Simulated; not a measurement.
# Se4Lu2Rb2As2Mg2Na2, PBE: a self-consistent calculation at fixed positions

Program: an electronic-structure code (development build), plane waves with its own PAW datasets. The cell is a stack of two films. It was generated, and needn't be a real material.

## Input

Lengths are in Å, energies in eV and positions fractional. Keys for the starting density, mixing and convergence are left out.

```yaml
crystal:
  lattice:
    - [7.659531, 0.016095, 0.043174]
    - [-0.525955, -4.195082, -0.014559]
    - [0.069584, 0.034246, 12.257489]
  atoms:
    - { symbol: Se, position: [0.44951, 0.117612, 0.180397] }
    - { symbol: Se, position: [0.368237, 0.591295, 0.471673] }
    - { symbol: Se, position: [0.099709, 0.443028, 0.043531] }
    - { symbol: Se, position: [0.028515, 0.914797, 0.329464] }
    - { symbol: Lu, position: [0.238555, 0.521192, 0.247994] }
    - { symbol: Lu, position: [0.174869, 0.006089, 0.538995] }
    - { symbol: Rb, position: [0.776805, 0.790742, 0.108245] }
    - { symbol: Rb, position: [0.698781, 0.257009, 0.397085] }
    - { symbol: As, position: [0.830131, 0.577374, 0.710891] }
    - { symbol: As, position: [0.393219, 0.082588, 0.884356] }
    - { symbol: Mg, position: [0.614368, 0.584302, 0.886485] }
    - { symbol: Mg, position: [0.614879, 0.101639, 0.703248] }
    - { symbol: Na, position: [0.246871, 0.596127, 0.709541] }
    - { symbol: Na, position: [0.986225, 0.078419, 0.883215] }
kpoints:
  mp_grid: { grid: [3, 4, 2], shift: [0.0, 0.0, 0.0] }
magnetization:
  spin_polarized: false
scf:
  occupations: { method: gaussian, width: 0.1643 }
  lower_state_search: "off"
hamiltonian:
  pseudopotentials: { kind: paw }
  xc: pbe
basis:
  ecutwfc: 420
```

## Result

- Free energy: -74418.3035 eV per cell, -5315.5931 eV per atom (its zero depends on the PAW datasets)
- Energy extrapolated to zero smearing: -74418.2923 eV per cell
- Valence electrons: 200
- k-points at the start of the run: 14
- Spin: not polarised

Electrons near each atom are the smooth valence density's integral over a sphere (radii in Å: Se 1.40, Lu 1.40, Rb 1.40, As 1.40, Mg 1.40, Na 1.40). The spheres may overlap, only waves up to 11 Å⁻¹ are summed, and the values aren't ionic charges.

| Atom | Electrons |
|---|---|
| Se 1 | 15.10 |
| Se 2 | 15.16 |
| Se 3 | 15.01 |
| Se 4 | 15.15 |
| Lu 5 | 22.89 |
| Lu 6 | 22.82 |
| Rb 7 | 7.52 |
| Rb 8 | 7.50 |
| As 9 | 14.01 |
| As 10 | 13.88 |
| Mg 11 | 8.94 |
| Mg 12 | 8.96 |
| Na 13 | 8.34 |
| Na 14 | 8.33 |

Long-wave Fourier components of the smooth valence density, as its integral over the cell times exp(-iG·r), in electrons:

| h k l | d, Å | Re | Im |
|---|---|---|---|
| 0 0 1 | 12.257 | -8.21 | -9.84 |
| 1 0 0 | 7.598 | 4.01 | -48.0 |
| 1 0 1 | 6.488 | -33.2 | 10.8 |
| 1 0 -1 | 6.427 | 22.3 | 22.7 |
| 0 0 2 | 6.128 | -13.3 | 2.35 |
| 1 0 2 | 4.795 | 2.56 | -15.9 |
| 1 0 -2 | 4.746 | 11.6 | -9.51 |
| 0 1 0 | 4.194 | -1.23 | 1.66 |
| 0 0 3 | 4.086 | -14.2 | 13.9 |
| 0 1 -1 | 3.975 | -10.0 | -20.6 |
| 0 1 1 | 3.961 | -11.2 | -6.51 |
| 1 -1 0 | 3.885 | 1.29 | -9.30 |
| 2 0 0 | 3.799 | -16.5 | -9.49 |
| 1 -1 1 | 3.715 | 13.6 | 9.82 |

This state isn't known to be the ground state.
